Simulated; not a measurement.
# O6Bi2Te2, r2SCAN: a self-consistent calculation at fixed positions

Program: an electronic-structure code (development build), plane waves with its own PAW datasets. The cell is a known structure type with other elements put in, at an estimated volume, with no exact symmetry. It was generated, and needn't be a real material.

## Input

Lengths are in Å, energies in eV and positions fractional. Keys for the starting density, mixing and convergence are left out.

```yaml
crystal:
  lattice:
    - [2.77548467, 4.83093864, -0.01518887]
    - [-2.7849166, 4.83638445, -0.03502652]
    - [0.02250955, -3.25073883, 5.47435526]
  atoms:
    - { symbol: O, position: [0.564492, 0.968711, 0.72631] }
    - { symbol: O, position: [0.176345, 0.568516, 0.717813] }
    - { symbol: O, position: [0.953462, 0.201694, 0.716651] }
    - { symbol: O, position: [0.422006, 0.057032, 0.279124] }
    - { symbol: O, position: [0.809969, 0.450882, 0.292854] }
    - { symbol: O, position: [0.050379, 0.80826, 0.288068] }
    - { symbol: Bi, position: [0.385179, 0.342257, 0.109067] }
    - { symbol: Bi, position: [0.643779, 0.606813, 0.877801] }
    - { symbol: Te, position: [0.158191, 0.176901, 0.477208] }
    - { symbol: Te, position: [0.839448, 0.825074, 0.51505] }
kpoints:
  mp_grid: { grid: [4, 4, 4], shift: [0.0, 0.5, 0.0] }
magnetization:
  spin_polarized: false
scf:
  occupations: { method: methfessel_paxton, width: 0.016 }
  lower_state_search: "off"
hamiltonian:
  pseudopotentials: { kind: paw }
  xc: r2scan
basis:
  ecutwfc: 500
```

## Result

- Free energy: -42211.5362 eV per cell, -4221.1536 eV per atom (its zero depends on the PAW datasets)
- Energy extrapolated to zero smearing: -42211.5362 eV per cell
- Valence electrons: 98
- k-points at the start of the run: 32
- Spin: not polarised

Electrons near each atom are the smooth valence density's integral over a sphere (radii in Å: O 0.95, Bi 1.40, Te 1.40). The spheres may overlap, only waves up to 11 Å⁻¹ are summed, and the values aren't ionic charges.

| Atom | Electrons |
|---|---|
| O 1 | 5.70 |
| O 2 | 5.78 |
| O 3 | 5.72 |
| O 4 | 5.76 |
| O 5 | 5.82 |
| O 6 | 5.69 |
| Bi 7 | 12.70 |
| Bi 8 | 12.73 |
| Te 9 | 14.47 |
| Te 10 | 14.46 |

Long-wave Fourier components of the smooth valence density, as its integral over the cell times exp(-iG·r), in electrons:

| h k l | d, Å | Re | Im |
|---|---|---|---|
| 0 0 1 | 5.457 | -14.9 | 0.28 |
| 1 1 -1 | 4.649 | 3.29 | -0.40 |
| 1 0 0 | 4.621 | 3.04 | 1.12 |
| 0 1 0 | 4.613 | 0.25 | -2.69 |
| 0 1 -1 | 4.177 | -11.5 | 0.18 |
| 1 0 -1 | 4.149 | -14.0 | -0.12 |
| 1 1 0 | 4.143 | -17.8 | 0.05 |
| 1 1 -2 | 3.140 | -27.1 | 0.64 |
| 1 0 1 | 3.120 | -28.2 | 0.53 |
| 0 1 1 | 3.104 | -23.6 | -3.23 |
| 1 2 -1 | 2.790 | 18.7 | 2.76 |
| 2 1 -1 | 2.786 | 21.3 | -0.90 |
| 1 -1 0 | 2.780 | 19.1 | -4.68 |
| 0 0 2 | 2.729 | -4.68 | 1.89 |

This state isn't known to be the ground state.
